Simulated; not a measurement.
# Ag4Al4TeK2Cl6, PBE: a self-consistent calculation at fixed positions

Program: an electronic-structure code (development build), plane waves with its own PAW datasets. The cell is a stack of two films. It was generated, and needn't be a real material.

## Input

Lengths are in Å, energies in eV and positions fractional. Keys for the starting density, mixing and convergence are left out.

```yaml
crystal:
  lattice:
    - [6.999202, -0.001971, 0.001583]
    - [0.002085, -7.388073, 0.026078]
    - [0.002698, -0.042012, 11.811029]
  atoms:
    - { symbol: Ag, position: [0.803907, 0.409018, 0.193948] }
    - { symbol: Ag, position: [0.516007, 0.147682, 0.46278] }
    - { symbol: Ag, position: [0.503916, 0.901962, 0.065837] }
    - { symbol: Ag, position: [0.161309, 0.670139, 0.326857] }
    - { symbol: Al, position: [0.972866, 0.280771, 0.452698] }
    - { symbol: Al, position: [0.677684, 0.770658, 0.326399] }
    - { symbol: Al, position: [0.99377, 0.755625, 0.070074] }
    - { symbol: Al, position: [0.319677, 0.274937, 0.19873] }
    - { symbol: Te, position: [0.644322, 0.271529, 0.649715] }
    - { symbol: K, position: [0.625731, 0.748397, 0.877073] }
    - { symbol: K, position: [0.138912, 0.279583, 0.855499] }
    - { symbol: Cl, position: [0.178517, 0.762322, 0.846978] }
    - { symbol: Cl, position: [0.65716, 0.257303, 0.874191] }
    - { symbol: Cl, position: [0.899667, 0.523496, 0.638471] }
    - { symbol: Cl, position: [0.416014, 0.492589, 0.644302] }
    - { symbol: Cl, position: [0.390417, 0.002877, 0.647773] }
    - { symbol: Cl, position: [0.885951, 0.020127, 0.653263] }
kpoints:
  mp_grid: { grid: [3, 3, 2], shift: [0.0, 0.5, 0.5] }
magnetization:
  spin_polarized: false
scf:
  occupations: { method: fermi_dirac, width: 0.0469 }
  lower_state_search: "off"
hamiltonian:
  pseudopotentials: { kind: paw }
  xc: pbe
basis:
  ecutwfc: 420
```

## Result

- Free energy: -49043.6368 eV per cell, -2884.9198 eV per atom (its zero depends on the PAW datasets)
- Energy extrapolated to zero smearing: -49043.6178 eV per cell
- Valence electrons: 164
- k-points at the start of the run: 9
- Spin: not polarised

Electrons near each atom are the smooth valence density's integral over a sphere (radii in Å: Ag 1.40, Al 1.40, Te 1.40, K 1.40, Cl 1.28). The spheres may overlap, only waves up to 11 Å⁻¹ are summed, and the values aren't ionic charges.

| Atom | Electrons |
|---|---|
| Ag 1 | 17.82 |
| Ag 2 | 17.98 |
| Ag 3 | 17.88 |
| Ag 4 | 17.80 |
| Al 5 | 1.51 |
| Al 6 | 1.48 |
| Al 7 | 1.52 |
| Al 8 | 1.48 |
| Te 9 | 14.10 |
| K 10 | 7.86 |
| K 11 | 7.77 |
| Cl 12 | 6.13 |
| Cl 13 | 6.18 |
| Cl 14 | 6.16 |
| Cl 15 | 6.29 |
| Cl 16 | 6.17 |
| Cl 17 | 6.20 |

Long-wave Fourier components of the smooth valence density, as its integral over the cell times exp(-iG·r), in electrons:

| h k l | d, Å | Re | Im |
|---|---|---|---|
| 0 0 1 | 11.811 | -9.22 | 4.50 |
| 0 1 0 | 7.388 | -1.90 | -12.1 |
| 1 0 0 | 6.999 | -27.8 | 15.2 |
| 0 1 1 | 6.284 | 19.3 | 33.6 |
| 0 1 -1 | 6.244 | -13.9 | 11.4 |
| 1 0 1 | 6.022 | -2.36 | -6.03 |
| 1 0 -1 | 6.020 | 6.67 | 13.0 |
| 0 0 2 | 5.905 | -9.92 | -11.5 |
| 1 1 0 | 5.082 | -2.79 | 6.68 |
| 1 -1 0 | 5.080 | -59.4 | -18.6 |
| 1 1 1 | 4.677 | -18.0 | -28.6 |
| 1 -1 -1 | 4.674 | 11.6 | -1.91 |
| 1 1 -1 | 4.660 | -8.12 | -43.4 |
| 1 -1 1 | 4.659 | 3.40 | 47.4 |

This state isn't known to be the ground state.
